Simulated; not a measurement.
# NaPb3, PBE: a self-consistent calculation at fixed positions

Program: an electronic-structure code (development build), plane waves with its own PAW datasets. The cell matches entry 1539524 of the Crystallography Open Database, at 0.982 times its volume per atom.

## Input

Lengths are in Å, energies in eV and positions fractional. Keys for the starting density, mixing and convergence are left out.

```yaml
crystal:
  lattice:
    - [4.85409, 0.0, 0.0]
    - [0.0, 4.85409, 0.0]
    - [0.0, 0.0, 4.85409]
  atoms:
    - { symbol: Na, position: [0.0, 0.0, 0.0] }
    - { symbol: Pb, position: [0.0, 0.5, 0.5] }
    - { symbol: Pb, position: [0.5, 0.0, 0.5] }
    - { symbol: Pb, position: [0.5, 0.5, 0.0] }
kpoints:
  mp_grid: { grid: [4, 4, 4], shift: [0.0, 0.0, 0.0] }
magnetization:
  spin_polarized: false
scf:
  occupations: { method: fermi_dirac }
  lower_state_search: "off"
hamiltonian:
  pseudopotentials: { kind: paw }
  xc: pbe
basis:
  ecutwfc: 420
```

## Result

- Free energy: -37206.1014 eV per cell, -9301.5253 eV per atom (its zero depends on the PAW datasets)
- Energy extrapolated to zero smearing: -37206.0727 eV per cell
- Valence electrons: 51
- k-points at the start of the run: 10
- Spin: not polarised

Electrons near each atom are the smooth valence density's integral over a sphere (radii in Å: Na 1.40, Pb 1.40). The spheres may overlap, only waves up to 11 Å⁻¹ are summed, and the values aren't ionic charges.

| Atom | Electrons |
|---|---|
| Na 1 | 8.28 |
| Pb 2 | 11.99 |
| Pb 3 | 11.99 |
| Pb 4 | 11.99 |

Long-wave Fourier components of the smooth valence density, as its integral over the cell times exp(-iG·r), in electrons:

| h k l | d, Å | Re | Im |
|---|---|---|---|
| 0 0 1 | 4.854 | -3.00 | 0.00 |
| 0 1 0 | 4.854 | -3.00 | 0.00 |
| 1 0 0 | 4.854 | -3.00 | 0.00 |
| 0 1 1 | 3.432 | -1.50 | 0.00 |
| 0 1 -1 | 3.432 | -1.50 | 0.00 |
| 1 0 1 | 3.432 | -1.50 | 0.00 |
| 1 0 -1 | 3.432 | -1.50 | 0.00 |
| 1 1 0 | 3.432 | -1.50 | 0.00 |
| 1 -1 0 | 3.432 | -1.50 | 0.00 |
| 1 1 1 | 2.803 | 27.2 | 0.00 |
| 1 1 -1 | 2.803 | 27.2 | 0.00 |
| 1 -1 1 | 2.803 | 27.2 | 0.00 |
| 1 -1 -1 | 2.803 | 27.2 | 0.00 |
| 0 0 2 | 2.427 | 23.3 | 0.00 |

This state isn't known to be the ground state.
